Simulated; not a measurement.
# I2Cd4As6, a composed functional: a self-consistent calculation at fixed positions

Program: an electronic-structure code (development build), plane waves with its own PAW datasets. The cell is strained, with displaced atoms. It was generated, and needn't be a real material.

## Input

Lengths are in Å, energies in eV and positions fractional. Keys for the starting density, mixing and convergence are left out.

```yaml
crystal:
  lattice:
    - [4.33625, 4.857395, 0.034295]
    - [4.302802, -4.827984, -0.095891]
    - [1.562034, -0.100922, -8.207704]
  atoms:
    - { symbol: I, position: [0.629742, 0.893912, 0.968337] }
    - { symbol: I, position: [0.87026, 0.618342, 0.504501] }
    - { symbol: Cd, position: [0.139255, 0.871946, 0.018264] }
    - { symbol: Cd, position: [0.863716, 0.128516, 0.487682] }
    - { symbol: Cd, position: [0.627711, 0.326512, 0.904506] }
    - { symbol: Cd, position: [0.345744, 0.61418, 0.448186] }
    - { symbol: As, position: [0.175125, 0.092896, 0.713644] }
    - { symbol: As, position: [0.099187, 0.1883, 0.186678] }
    - { symbol: As, position: [0.01641, 0.48285, 0.94747] }
    - { symbol: As, position: [0.444095, 0.017807, 0.483402] }
    - { symbol: As, position: [0.424483, 0.349637, 0.225726] }
    - { symbol: As, position: [0.336993, 0.402382, 0.743623] }
kpoints:
  mp_grid: { grid: [3, 3, 3], shift: [0.0, 0.0, 0.0] }
magnetization:
  spin_polarized: false
scf:
  occupations: { method: fermi_dirac }
  lower_state_search: "off"
hamiltonian:
  pseudopotentials: { kind: paw }
  xc:
    exchange: { pbe: { weight: 1.0, kappa: 0.73, mu: 0.1793 } }
    correlation: pbe
basis:
  ecutwfc: 420
```

## Result

- Free energy: -76844.0809 eV per cell, -6403.6734 eV per atom (its zero depends on the PAW datasets)
- Energy extrapolated to zero smearing: -76844.0768 eV per cell
- Valence electrons: 204
- k-points at the start of the run: 14
- Spin: not polarised

Electrons near each atom are the smooth valence density's integral over a sphere (radii in Å: I 1.40, Cd 1.40, As 1.40). The spheres may overlap, only waves up to 11 Å⁻¹ are summed, and the values aren't ionic charges.

| Atom | Electrons |
|---|---|
| I 1 | 15.08 |
| I 2 | 15.06 |
| Cd 3 | 18.68 |
| Cd 4 | 18.60 |
| Cd 5 | 18.77 |
| Cd 6 | 18.70 |
| As 7 | 14.15 |
| As 8 | 14.04 |
| As 9 | 13.85 |
| As 10 | 13.85 |
| As 11 | 13.95 |
| As 12 | 14.25 |

Long-wave Fourier components of the smooth valence density, as its integral over the cell times exp(-iG·r), in electrons:

| h k l | d, Å | Re | Im |
|---|---|---|---|
| 0 0 1 | 8.194 | 0.46 | 8.50 |
| 1 0 0 | 6.415 | -0.56 | -24.1 |
| 0 1 0 | 6.340 | 1.23 | -26.4 |
| 0 1 1 | 5.463 | 4.89 | -7.14 |
| 1 0 1 | 5.402 | 0.42 | -1.56 |
| 1 -1 0 | 4.841 | 8.79 | -2.45 |
| 1 0 -1 | 4.761 | 10.1 | 1.03 |
| 0 1 -1 | 4.661 | -3.28 | -0.43 |
| 1 1 0 | 4.237 | 10.8 | 6.53 |
| 1 -1 -1 | 4.217 | -12.3 | -20.0 |
| 1 -1 1 | 4.121 | 9.66 | -27.1 |
| 1 1 1 | 4.103 | -3.29 | -3.05 |
| 0 0 2 | 4.097 | 52.4 | 18.9 |
| 0 1 2 | 3.728 | 10.8 | 24.4 |

This state isn't known to be the ground state.
